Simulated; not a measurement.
# Li4Ca2Tl2Se4Al2, PBEsol: a self-consistent calculation at fixed positions

Program: an electronic-structure code (development build), plane waves with its own PAW datasets. The cell is a stack of two films. It was generated, and needn't be a real material.

## Input

Lengths are in Å, energies in eV and positions fractional. Keys for the starting density, mixing and convergence are left out.

```yaml
crystal:
  lattice:
    - [6.322611, -0.044501, -0.008091]
    - [-3.084685, 5.525495, 0.00067]
    - [-0.014767, -0.006891, 11.579294]
  atoms:
    - { symbol: Li, position: [0.764167, 0.327168, 0.07105] }
    - { symbol: Li, position: [0.266425, 0.827187, 0.076116] }
    - { symbol: Li, position: [0.264035, 0.316595, 0.06993] }
    - { symbol: Li, position: [0.096824, 0.496202, 0.289275] }
    - { symbol: Ca, position: [0.764907, 0.829177, 0.233007] }
    - { symbol: Ca, position: [0.452983, 0.17251, 0.33193] }
    - { symbol: Tl, position: [0.191922, 0.148031, 0.774001] }
    - { symbol: Tl, position: [0.207498, 0.640723, 0.778822] }
    - { symbol: Se, position: [0.014549, 0.315864, 0.523304] }
    - { symbol: Se, position: [0.680932, 0.140397, 0.86349] }
    - { symbol: Se, position: [0.346259, 0.980837, 0.523575] }
    - { symbol: Se, position: [0.68819, 0.6425, 0.696829] }
    - { symbol: Al, position: [0.677766, 0.398245, 0.533089] }
    - { symbol: Al, position: [0.681526, 0.89169, 0.530209] }
kpoints:
  mp_grid: { grid: [4, 3, 2], shift: [0.0, 0.0, 0.0] }
magnetization:
  spin_polarized: false
scf:
  occupations: { method: gaussian, width: 0.1186 }
  lower_state_search: "off"
hamiltonian:
  pseudopotentials: { kind: paw }
  xc: pbesol
basis:
  ecutwfc: 420
```

## Result

- Free energy: -49739.8345 eV per cell, -3552.8453 eV per atom (its zero depends on the PAW datasets)
- Energy extrapolated to zero smearing: -49739.8177 eV per cell
- Valence electrons: 128
- k-points at the start of the run: 14
- Spin: not polarised

Electrons near each atom are the smooth valence density's integral over a sphere (radii in Å: Li 1.40, Ca 1.40, Tl 1.40, Se 1.40, Al 1.40). The spheres may overlap, only waves up to 11 Å⁻¹ are summed, and the values aren't ionic charges.

| Atom | Electrons |
|---|---|
| Li 1 | 2.52 |
| Li 2 | 2.38 |
| Li 3 | 2.36 |
| Li 4 | 2.41 |
| Ca 5 | 8.30 |
| Ca 6 | 8.60 |
| Tl 7 | 11.19 |
| Tl 8 | 11.18 |
| Se 9 | 15.02 |
| Se 10 | 14.80 |
| Se 11 | 15.19 |
| Se 12 | 15.00 |
| Al 13 | 2.17 |
| Al 14 | 2.00 |

Long-wave Fourier components of the smooth valence density, as its integral over the cell times exp(-iG·r), in electrons:

| h k l | d, Å | Re | Im |
|---|---|---|---|
| 0 0 1 | 11.579 | -23.5 | 32.4 |
| 0 0 2 | 5.790 | -12.6 | 3.29 |
| 0 1 0 | 5.504 | 12.2 | -13.8 |
| 1 0 0 | 5.499 | -5.55 | -1.66 |
| 1 -1 0 | 5.466 | -11.9 | -0.62 |
| 0 1 -1 | 4.973 | -0.93 | 7.15 |
| 1 0 -1 | 4.973 | -4.29 | 9.29 |
| 0 1 1 | 4.968 | -1.57 | -2.15 |
| 1 0 1 | 4.962 | -0.70 | 12.1 |
| 1 -1 -1 | 4.946 | 3.26 | 5.92 |
| 1 -1 1 | 4.940 | -3.49 | 2.12 |
| 1 0 -2 | 3.993 | 4.25 | -3.08 |
| 0 1 -2 | 3.991 | -8.71 | -31.7 |
| 0 1 2 | 3.986 | 26.6 | -7.53 |

This state isn't known to be the ground state.
